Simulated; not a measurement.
# BiNa4P2, r2SCAN: a self-consistent calculation at fixed positions

Program: an electronic-structure code (development build), plane waves with its own PAW datasets. The cell is a known structure type with other elements put in, at an estimated volume. It was generated, and needn't be a real material.

## Input

Lengths are in Å, energies in eV and positions fractional. Keys for the starting density, mixing and convergence are left out.

```yaml
crystal:
  lattice:
    - [2.927676, 5.070884, 0.0]
    - [-2.927676, 5.070884, 0.0]
    - [-2.927676, 1.690291, 9.270721]
  atoms:
    - { symbol: Bi, position: [0.0, 0.0, 0.0] }
    - { symbol: Na, position: [0.3921, 0.2158, 0.1763] }
    - { symbol: Na, position: [0.6079, 0.7842, 0.8237] }
    - { symbol: P, position: [0.0884, 0.8232, 0.2652] }
    - { symbol: P, position: [0.9116, 0.1768, 0.7348] }
    - { symbol: Na, position: [0.208, 0.584, 0.624] }
    - { symbol: Na, position: [0.792, 0.416, 0.376] }
kpoints:
  mp_grid: { grid: [4, 4, 2], shift: [0.0, 0.0, 0.5] }
magnetization:
  spin_polarized: false
scf:
  occupations: { method: fermi_dirac }
  lower_state_search: "off"
hamiltonian:
  pseudopotentials: { kind: paw }
  xc: r2scan
basis:
  ecutwfc: 500
```

## Result

- Free energy: -19883.1460 eV per cell, -2840.4494 eV per atom (its zero depends on the PAW datasets)
- Energy extrapolated to zero smearing: -19883.0520 eV per cell
- Valence electrons: 61
- k-points at the start of the run: 10
- Spin: not polarised

Electrons near each atom are the smooth valence density's integral over a sphere (radii in Å: Bi 1.40, Na 1.40, P 1.39). The spheres may overlap, only waves up to 11 Å⁻¹ are summed, and the values aren't ionic charges.

| Atom | Electrons |
|---|---|
| Bi 1 | 12.94 |
| Na 2 | 8.10 |
| Na 3 | 8.10 |
| P 4 | 4.26 |
| P 5 | 4.26 |
| Na 6 | 8.11 |
| Na 7 | 8.11 |

Long-wave Fourier components of the smooth valence density, as its integral over the cell times exp(-iG·r), in electrons:

| h k l | d, Å | Re | Im |
|---|---|---|---|
| 0 0 1 | 9.271 | 8.41 | 0.00 |
| 1 0 0 | 4.989 | 9.78 | 0.00 |
| 0 1 1 | 4.989 | 9.78 | 0.00 |
| 1 1 0 | 4.989 | 9.78 | 0.00 |
| 0 1 0 | 4.764 | 4.48 | 0.00 |
| 1 0 -1 | 4.764 | 4.47 | 0.00 |
| 1 1 1 | 4.764 | 4.47 | 0.00 |
| 0 0 2 | 4.635 | -4.40 | 0.00 |
| 0 1 2 | 4.097 | 0.53 | 0.00 |
| 1 0 1 | 4.097 | 0.52 | 0.00 |
| 1 1 -1 | 4.097 | 0.52 | 0.00 |
| 0 1 -1 | 3.747 | 32.4 | 0.00 |
| 1 0 -2 | 3.747 | 32.4 | 0.00 |
| 1 1 2 | 3.747 | 32.4 | 0.00 |

This state isn't known to be the ground state.
